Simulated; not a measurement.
# Tm2Cl4, PBE +U: a self-consistent calculation at fixed positions

Program: an electronic-structure code (development build), plane waves with its own PAW datasets. The cell is a known structure type with other elements put in, at an estimated volume. It was generated, and needn't be a real material.

## Input

Lengths are in Å, energies in eV and positions fractional. Keys for the starting density, mixing and convergence are left out.

```yaml
crystal:
  lattice:
    - [3.29855624, 3.29855624, 0.0]
    - [-3.29855624, 3.29855624, 0.0]
    - [0.0, 0.0, 6.59711248]
  atoms:
    - { symbol: Tm, position: [0.0, 0.0, 0.0], spin: 1.0 }
    - { symbol: Tm, position: [0.5, 0.5, 0.5], spin: 1.0 }
    - { symbol: Cl, position: [0.5, 0.0, 0.25] }
    - { symbol: Cl, position: [0.0, 0.5, 0.75] }
    - { symbol: Cl, position: [0.5, 0.0, 0.75] }
    - { symbol: Cl, position: [0.0, 0.5, 0.25] }
kpoints:
  mp_grid: { grid: [4, 4, 3], shift: [0.5, 0.5, 0.5] }
magnetization:
  spin_polarized: true
scf:
  occupations: { method: fermi_dirac }
hamiltonian:
  pseudopotentials: { kind: paw }
  xc: pbe
  hubbard:
    projectors: all-electron-ortho-atomic
    sites: [{ species: Tm, l: f, u_eff: 2.04 }]
basis:
  ecutwfc: 420
```

## Result

- Free energy: -30154.1254 eV per cell, -5025.6876 eV per atom (its zero depends on the PAW datasets)
- Energy extrapolated to zero smearing: -30154.1247 eV per cell
- Valence electrons: 74
- k-points at the start of the run: 6
- Spin: collinear
- Total spin moment of the cell: about 2.0 μB

Electrons near each atom are the smooth valence density's integral over a sphere (radii in Å: Tm 1.40, Cl 1.28). The spheres may overlap, only waves up to 11 Å⁻¹ are summed, and the values aren't ionic charges. The spin moments are the program's own, from other spheres that don't overlap.

| Atom | Electrons | Spin moment, μB |
|---|---|---|
| Tm 1 | 20.91 | 1.01 |
| Tm 2 | 20.91 | 1.01 |
| Cl 3 | 6.30 | 0.00 |
| Cl 4 | 6.30 | 0.00 |
| Cl 5 | 6.30 | 0.00 |
| Cl 6 | 6.30 | 0.00 |

Long-wave Fourier components of the smooth valence density, as the integral over the cell of the density times exp(-iG·r), in electrons:

| h k l | d, Å | Re | Im |
|---|---|---|---|
| 0 1 1 | 3.809 | 35.6 | 0.00 |
| 0 1 -1 | 3.809 | 35.6 | 0.00 |
| 1 0 1 | 3.809 | 35.6 | 0.00 |
| 1 0 -1 | 3.809 | 35.6 | 0.00 |
| 1 -1 0 | 3.299 | 17.3 | 0.00 |
| 0 0 2 | 3.299 | 17.3 | 0.00 |
| 1 1 0 | 3.299 | 17.3 | 0.00 |
| 0 2 0 | 2.332 | 35.8 | 0.00 |
| 1 1 2 | 2.332 | 35.8 | 0.00 |
| 1 1 -2 | 2.332 | 35.8 | 0.00 |
| 1 -1 2 | 2.332 | 35.8 | 0.00 |
| 1 -1 -2 | 2.332 | 35.8 | 0.00 |
| 2 0 0 | 2.332 | 35.8 | 0.00 |
| 1 -2 1 | 1.989 | 23.4 | 0.00 |

This state isn't known to be the ground state. An open f shell has many self-consistent states, and a run often ends in a higher one.
